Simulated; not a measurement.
# Be6Ni2, r2SCAN: a self-consistent calculation at fixed positions

Program: an electronic-structure code (development build), plane waves with its own PAW datasets. The cell is a known structure type with other elements put in, then strained and with its atoms displaced. It was generated, and needn't be a real material.

## Input

Lengths are in Å, energies in eV and positions fractional. Keys for the starting density, mixing and convergence are left out.

```yaml
crystal:
  lattice:
    - [4.367928, -0.066051, -0.043972]
    - [-0.066051, 4.245176, 0.040093]
    - [-0.043972, 0.040093, 4.198281]
  atoms:
    - { symbol: Be, position: [0.231576, 0.020253, 0.530369] }
    - { symbol: Be, position: [0.467916, 0.732374, 0.004619] }
    - { symbol: Be, position: [0.75457, 0.97049, 0.47573] }
    - { symbol: Be, position: [0.489889, 0.194265, 0.994207] }
    - { symbol: Be, position: [0.00648, 0.472593, 0.732472] }
    - { symbol: Be, position: [0.051303, 0.461944, 0.222133] }
    - { symbol: Ni, position: [0.026144, 0.038932, 0.98556] }
    - { symbol: Ni, position: [0.51237, 0.491707, 0.481397] }
kpoints:
  mp_grid: { grid: [4, 4, 4], shift: [0.0, 0.5, 0.0] }
magnetization:
  spin_polarized: false
scf:
  occupations: { method: fermi_dirac, width: 0.0194 }
  lower_state_search: "off"
hamiltonian:
  pseudopotentials: { kind: paw }
  xc: r2scan
basis:
  ecutwfc: 500
```

## Result

- Free energy: -12250.2755 eV per cell, -1531.2844 eV per atom (its zero depends on the PAW datasets)
- Energy extrapolated to zero smearing: -12250.2739 eV per cell
- Valence electrons: 48
- k-points at the start of the run: 32
- Spin: not polarised

Electrons near each atom are the smooth valence density's integral over a sphere (radii in Å: Be 1.31, Ni 1.38). The spheres may overlap, only waves up to 11 Å⁻¹ are summed, and the values aren't ionic charges.

| Atom | Electrons |
|---|---|
| Be 1 | 2.19 |
| Be 2 | 2.06 |
| Be 3 | 2.01 |
| Be 4 | 2.21 |
| Be 5 | 2.15 |
| Be 6 | 2.24 |
| Ni 7 | 18.14 |
| Ni 8 | 17.92 |

Long-wave Fourier components of the smooth valence density, as its integral over the cell times exp(-iG·r), in electrons:

| h k l | d, Å | Re | Im |
|---|---|---|---|
| 1 0 0 | 4.366 | 0.00 | -2.10 |
| 0 1 0 | 4.243 | -0.15 | -4.95 |
| 0 0 1 | 4.197 | 0.15 | -0.35 |
| 1 -1 0 | 3.090 | 26.5 | -0.13 |
| 1 0 -1 | 3.057 | 25.6 | -6.45 |
| 0 1 1 | 3.012 | 26.0 | 0.20 |
| 1 1 0 | 2.998 | 24.8 | -5.92 |
| 1 0 1 | 2.996 | 26.1 | -0.61 |
| 0 1 -1 | 2.957 | 25.3 | -5.47 |
| 1 -1 -1 | 2.522 | -0.23 | 2.97 |
| 1 -1 1 | 2.456 | -0.26 | 2.21 |
| 1 1 -1 | 2.440 | -1.59 | -4.16 |
| 1 1 1 | 2.438 | -0.47 | -4.99 |
| 2 0 0 | 2.183 | 21.9 | -5.40 |

This state isn't known to be the ground state.
